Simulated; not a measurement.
# S6Ni4, r2SCAN: a self-consistent calculation at fixed positions

Program: an electronic-structure code (development build), plane waves with its own PAW datasets. The cell is a known structure type with other elements put in, at an estimated volume. It was generated, and needn't be a real material.

## Input

Lengths are in Å, energies in eV and positions fractional. Keys for the starting density, mixing and convergence are left out.

```yaml
crystal:
  lattice:
    - [0.0, 6.210692, 0.0]
    - [5.389367, -3.105346, 0.0]
    - [3.489265, 0.0, -5.784231]
  atoms:
    - { symbol: S, position: [0.75, 0.3334, 0.0] }
    - { symbol: S, position: [0.5834, 0.3334, 0.5] }
    - { symbol: S, position: [0.0833, 0.0, 0.0] }
    - { symbol: S, position: [0.9167, 0.0, 0.5] }
    - { symbol: S, position: [0.4166, 0.6666, 0.0] }
    - { symbol: S, position: [0.25, 0.6666, 0.5] }
    - { symbol: Ni, position: [0.4583, 0.0832, 0.875] }
    - { symbol: Ni, position: [0.6249, 0.0832, 0.375] }
    - { symbol: Ni, position: [0.125, 0.4166, 0.875] }
    - { symbol: Ni, position: [0.2916, 0.4166, 0.375] }
kpoints:
  mp_grid: { grid: [4, 4, 3], shift: [0.0, 0.5, 0.5] }
magnetization:
  spin_polarized: false
scf:
  occupations: { method: fermi_dirac }
  lower_state_search: "off"
hamiltonian:
  pseudopotentials: { kind: paw }
  xc: r2scan
basis:
  ecutwfc: 500
```

## Result

- Free energy: -28816.9733 eV per cell, -2881.6973 eV per atom (its zero depends on the PAW datasets)
- Energy extrapolated to zero smearing: -28816.7736 eV per cell
- Valence electrons: 108
- k-points at the start of the run: 16
- Spin: not polarised

Electrons near each atom are the smooth valence density's integral over a sphere (radii in Å: S 1.32, Ni 1.38). The spheres may overlap, only waves up to 11 Å⁻¹ are summed, and the values aren't ionic charges.

| Atom | Electrons |
|---|---|
| S 1 | 5.41 |
| S 2 | 5.41 |
| S 3 | 5.20 |
| S 4 | 5.20 |
| S 5 | 5.41 |
| S 6 | 5.41 |
| Ni 7 | 17.95 |
| Ni 8 | 17.95 |
| Ni 9 | 17.95 |
| Ni 10 | 17.95 |

Long-wave Fourier components of the smooth valence density, as its integral over the cell times exp(-iG·r), in electrons:

| h k l | d, Å | Re | Im |
|---|---|---|---|
| 1 0 0 | 5.153 | -19.6 | -19.7 |
| 1 -1 0 | 5.153 | -19.6 | 19.7 |
| 0 1 0 | 4.615 | 0.07 | -31.4 |
| 1 0 1 | 4.555 | 15.6 | -0.03 |
| 1 -1 -1 | 4.555 | -15.6 | -0.03 |
| 1 0 -1 | 3.392 | -0.01 | -14.2 |
| 1 -1 1 | 3.392 | 0.01 | -14.2 |
| 0 1 2 | 3.350 | 28.3 | 0.04 |
| 1 1 1 | 3.110 | 0.01 | -35.6 |
| 1 -2 -1 | 3.110 | -0.01 | -35.6 |
| 2 -1 0 | 3.105 | 35.6 | 0.00 |
| 1 0 2 | 2.905 | 16.2 | -16.3 |
| 1 -1 -2 | 2.905 | 16.2 | 16.3 |
| 0 0 2 | 2.892 | 14.3 | 53.2 |

This state isn't known to be the ground state.
